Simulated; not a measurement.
# Au4Y8, PBE: a self-consistent calculation at fixed positions

Program: an electronic-structure code (development build), plane waves with its own PAW datasets. The cell matches entry 2018284 of the Crystallography Open Database, at 1.040 times its volume per atom.

## Input

Lengths are in Å, energies in eV and positions fractional. Keys for the starting density, mixing and convergence are left out.

```yaml
crystal:
  lattice:
    - [7.209266, 0.0, 0.0]
    - [0.0, 4.998357, 0.0]
    - [0.0, 0.0, 9.026021]
  atoms:
    - { symbol: Au, position: [0.24296, 0.25, 0.39987] }
    - { symbol: Au, position: [0.25704, 0.75, 0.89987] }
    - { symbol: Au, position: [0.74296, 0.25, 0.10013] }
    - { symbol: Au, position: [0.75704, 0.75, 0.60013] }
    - { symbol: "Y", position: [0.1474, 0.25, 0.08075] }
    - { symbol: "Y", position: [0.3526, 0.75, 0.58075] }
    - { symbol: "Y", position: [0.6474, 0.25, 0.41925] }
    - { symbol: "Y", position: [0.8526, 0.75, 0.91925] }
    - { symbol: "Y", position: [0.01605, 0.25, 0.67592] }
    - { symbol: "Y", position: [0.48395, 0.75, 0.17592] }
    - { symbol: "Y", position: [0.51605, 0.25, 0.82408] }
    - { symbol: "Y", position: [0.98395, 0.75, 0.32408] }
kpoints:
  mp_grid: { grid: [3, 4, 2], shift: [0.0, 0.0, 0.5] }
magnetization:
  spin_polarized: false
scf:
  occupations: { method: fermi_dirac }
  lower_state_search: "off"
hamiltonian:
  pseudopotentials: { kind: paw }
  xc: pbe
basis:
  ecutwfc: 420
```

## Result

- Free energy: -83394.8423 eV per cell, -6949.5702 eV per atom (its zero depends on the PAW datasets)
- Energy extrapolated to zero smearing: -83394.6700 eV per cell
- Valence electrons: 164
- k-points at the start of the run: 6
- Spin: not polarised

Electrons near each atom are the smooth valence density's integral over a sphere (radii in Å: Au 1.40, Y 1.40). The spheres may overlap, only waves up to 11 Å⁻¹ are summed, and the values aren't ionic charges.

| Atom | Electrons |
|---|---|
| Au 1 | 17.89 |
| Au 2 | 17.89 |
| Au 3 | 17.89 |
| Au 4 | 17.89 |
| Y 5 | 8.88 |
| Y 6 | 8.88 |
| Y 7 | 8.88 |
| Y 8 | 8.88 |
| Y 9 | 8.78 |
| Y 10 | 8.78 |
| Y 11 | 8.78 |
| Y 12 | 8.78 |

Long-wave Fourier components of the smooth valence density, as its integral over the cell times exp(-iG·r), in electrons:

| h k l | d, Å | Re | Im |
|---|---|---|---|
| 1 0 1 | 5.633 | 0.39 | 0.00 |
| 1 0 -1 | 5.633 | 0.39 | 0.00 |
| 0 0 2 | 4.513 | 16.7 | 0.00 |
| 0 1 1 | 4.373 | -23.4 | 0.00 |
| 0 1 -1 | 4.373 | 23.4 | 0.00 |
| 1 0 2 | 3.825 | 33.1 | 0.00 |
| 1 0 -2 | 3.825 | -33.1 | 0.00 |
| 1 1 1 | 3.739 | 27.7 | 0.00 |
| 1 1 -1 | 3.739 | 27.7 | 0.00 |
| 1 -1 1 | 3.739 | -27.7 | 0.00 |
| 1 -1 -1 | 3.739 | -27.7 | 0.00 |
| 2 0 0 | 3.605 | -36.3 | 0.00 |
| 2 0 1 | 3.348 | -9.44 | 0.00 |
| 2 0 -1 | 3.348 | 9.44 | 0.00 |

This state isn't known to be the ground state.
